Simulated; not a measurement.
# YB2, a composed functional: a self-consistent calculation at fixed positions

Program: an electronic-structure code (development build), plane waves with its own PAW datasets. The cell is a known structure type with other elements put in, at an estimated volume. It was generated, and needn't be a real material.

## Input

Lengths are in Å, energies in eV and positions fractional. Keys for the starting density, mixing and convergence are left out.

```yaml
crystal:
  lattice:
    - [1.688654, 2.924834, 0.0]
    - [-1.688654, 2.924834, 0.0]
    - [0.0, 0.0, 3.774007]
  atoms:
    - { symbol: "Y", position: [0.0, 0.0, 0.0] }
    - { symbol: B, position: [0.3333, 0.3334, 0.5] }
    - { symbol: B, position: [0.6666, 0.6667, 0.5] }
kpoints:
  mp_grid: { grid: [6, 6, 5], shift: [0.0, 0.0, 0.0] }
magnetization:
  spin_polarized: false
scf:
  occupations: { method: gaussian, width: 0.0222 }
  lower_state_search: "off"
hamiltonian:
  pseudopotentials: { kind: paw }
  xc: { exchange: { rpw86: 0.68, b88: 0.32 }, correlation: pbe }
basis:
  ecutwfc: 420
```

## Result

- Free energy: -4196.4624 eV per cell, -1398.8208 eV per atom (its zero depends on the PAW datasets)
- Energy extrapolated to zero smearing: -4196.4621 eV per cell
- Valence electrons: 17
- k-points at the start of the run: 39
- Spin: not polarised

Electrons near each atom are the smooth valence density's integral over a sphere (radii in Å: Y 1.40, B 1.15). The spheres may overlap, only waves up to 11 Å⁻¹ are summed, and the values aren't ionic charges.

| Atom | Electrons |
|---|---|
| Y 1 | 9.10 |
| B 2 | 2.89 |
| B 3 | 2.89 |

Long-wave Fourier components of the smooth valence density, as its integral over the cell times exp(-iG·r), in electrons:

| h k l | d, Å | Re | Im |
|---|---|---|---|
| 0 0 1 | 3.774 | 2.94 | 0.00 |
| 0 1 0 | 2.925 | 3.73 | 0.00 |
| 1 0 0 | 2.925 | 3.73 | 0.00 |
| 1 1 0 | 2.925 | 3.73 | 0.00 |
| 0 1 1 | 2.312 | 4.53 | 0.00 |
| 0 1 -1 | 2.312 | 4.53 | 0.00 |
| 1 0 1 | 2.312 | 4.53 | 0.00 |
| 1 0 -1 | 2.312 | 4.53 | 0.00 |
| 1 1 1 | 2.312 | 4.53 | 0.00 |
| 1 1 -1 | 2.312 | 4.53 | 0.00 |
| 0 0 2 | 1.887 | 3.10 | 0.00 |
| 1 -1 0 | 1.689 | 2.16 | 0.00 |
| 1 2 0 | 1.689 | 2.16 | 0.00 |
| 2 1 0 | 1.689 | 2.16 | 0.00 |

This state isn't known to be the ground state.
